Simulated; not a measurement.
# PW2, r2SCAN: a self-consistent calculation at fixed positions

Program: an electronic-structure code (development build), plane waves with its own PAW datasets. The cell is a known structure type with other elements put in, then strained and with its atoms displaced. It was generated, and needn't be a real material.

## Input

Lengths are in Å, energies in eV and positions fractional. Keys for the starting density, mixing and convergence are left out.

```yaml
crystal:
  lattice:
    - [-0.030886, 2.737041, 2.781846]
    - [2.745457, 0.005654, 2.745306]
    - [2.72626, 2.681303, 0.024851]
  atoms:
    - { symbol: P, position: [0.062421, 0.967835, 0.990612] }
    - { symbol: W, position: [0.268596, 0.234889, 0.215645] }
    - { symbol: W, position: [0.719758, 0.825416, 0.739617] }
kpoints:
  mp_grid: { grid: [6, 6, 6], shift: [0.0, 0.5, 0.0] }
magnetization:
  spin_polarized: false
scf:
  occupations: { method: fermi_dirac }
  lower_state_search: "off"
hamiltonian:
  pseudopotentials: { kind: paw }
  xc: r2scan
basis:
  ecutwfc: 500
```

## Result

- Free energy: -21550.4080 eV per cell, -7183.4693 eV per atom (its zero depends on the PAW datasets)
- Energy extrapolated to zero smearing: -21550.3701 eV per cell
- Valence electrons: 33
- k-points at the start of the run: 108
- Spin: not polarised

Electrons near each atom are the smooth valence density's integral over a sphere (radii in Å: P 1.39, W 1.40). The spheres may overlap, only waves up to 11 Å⁻¹ are summed, and the values aren't ionic charges.

| Atom | Electrons |
|---|---|
| P 1 | 6.49 |
| W 2 | 13.33 |
| W 3 | 13.38 |

Long-wave Fourier components of the smooth valence density, as its integral over the cell times exp(-iG·r), in electrons:

| h k l | d, Å | Re | Im |
|---|---|---|---|
| 1 0 0 | 3.207 | -0.56 | -0.93 |
| 1 1 1 | 3.159 | -1.27 | -0.25 |
| 0 1 0 | 3.150 | 6.40 | -0.42 |
| 0 0 1 | 3.120 | 3.19 | 0.29 |
| 0 1 1 | 2.751 | -11.0 | 1.07 |
| 1 1 0 | 2.751 | -11.7 | 1.74 |
| 1 0 1 | 2.705 | -11.5 | -2.87 |
| 2 1 1 | 1.951 | 7.60 | 0.00 |
| 1 0 -1 | 1.949 | 7.41 | -0.89 |
| 1 -1 0 | 1.947 | 6.69 | 1.28 |
| 1 2 1 | 1.941 | 6.57 | -1.26 |
| 1 1 2 | 1.911 | 6.96 | 0.83 |
| 0 1 -1 | 1.907 | 6.78 | -2.20 |
| 2 1 0 | 1.671 | -0.03 | 0.09 |

This state isn't known to be the ground state.
